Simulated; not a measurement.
# Ni5Ho, r2SCAN +U: a self-consistent calculation at fixed positions

Program: an electronic-structure code (development build), plane waves with its own PAW datasets. The cell is a known structure type with other elements put in, at an estimated volume. It was generated, and needn't be a real material.

## Input

Lengths are in Å, energies in eV and positions fractional. Keys for the starting density, mixing and convergence are left out.

```yaml
crystal:
  lattice:
    - [4.895526, 0.0, 0.0]
    - [-2.447763, 4.23965, 0.0]
    - [0.0, 0.0, 4.017922]
  atoms:
    - { symbol: Ni, position: [0.5, 0.0, 0.5] }
    - { symbol: Ni, position: [0.5, 0.5, 0.5] }
    - { symbol: Ni, position: [0.0, 0.5, 0.5] }
    - { symbol: Ho, position: [0.0, 0.0, 0.0] }
    - { symbol: Ni, position: [0.3333, 0.6667, 0.0] }
    - { symbol: Ni, position: [0.6666, 0.3333, 0.0] }
kpoints:
  mp_grid: { grid: [4, 4, 5], shift: [0.0, 0.0, 0.0] }
magnetization:
  spin_polarized: false
scf:
  occupations: { method: fermi_dirac }
hamiltonian:
  pseudopotentials: { kind: paw }
  xc: r2scan
  hubbard:
    projectors: atomic
    sites: [{ species: Ni, l: d, u: 5.17, j: 0.82 }]
basis:
  ecutwfc: 500
```

## Result

- Free energy: -40546.8828 eV per cell, -6757.8138 eV per atom (its zero depends on the PAW datasets)
- Energy extrapolated to zero smearing: -40546.5991 eV per cell
- Valence electrons: 111
- k-points at the start of the run: 42 (the crystal's symmetry wasn't imposed)
- Spin: not polarised

Electrons near each atom are the smooth valence density's integral over a sphere (radii in Å: Ni 1.38, Ho 1.40). The spheres may overlap, only waves up to 11 Å⁻¹ are summed, and the values aren't ionic charges.

| Atom | Electrons |
|---|---|
| Ni 1 | 17.91 |
| Ni 2 | 17.91 |
| Ni 3 | 17.91 |
| Ho 4 | 18.87 |
| Ni 5 | 17.91 |
| Ni 6 | 17.91 |

Eigenvalues of the Hubbard occupation matrices (for one spin):

- Ni 1 3d: 0.88 0.90 0.92 0.94 0.96
- Ni 2 3d: 0.88 0.90 0.92 0.94 0.96
- Ni 3 3d: 0.88 0.90 0.92 0.94 0.96
- Ni 5 3d: 0.90 0.90 0.93 0.94 0.94
- Ni 6 3d: 0.90 0.90 0.93 0.94 0.94

Long-wave Fourier components of the smooth valence density, as its integral over the cell times exp(-iG·r), in electrons:

| h k l | d, Å | Re | Im |
|---|---|---|---|
| 0 1 0 | 4.240 | -14.8 | 0.00 |
| 1 0 0 | 4.240 | -14.8 | 0.00 |
| 1 -1 0 | 4.240 | -14.8 | 0.00 |
| 0 0 1 | 4.018 | 0.67 | 0.00 |
| 0 1 1 | 2.916 | 13.2 | 0.00 |
| 0 1 -1 | 2.916 | 13.3 | 0.00 |
| 1 0 1 | 2.916 | 13.2 | 0.00 |
| 1 0 -1 | 2.916 | 13.2 | 0.00 |
| 1 -1 1 | 2.916 | 13.2 | 0.00 |
| 1 -1 -1 | 2.916 | 13.2 | 0.00 |
| 1 1 0 | 2.448 | 23.7 | 0.01 |
| 1 -2 0 | 2.448 | 23.7 | 0.01 |
| 2 -1 0 | 2.448 | 23.7 | 0.02 |
| 0 2 0 | 2.120 | 32.0 | 0.00 |

This state isn't known to be the ground state.
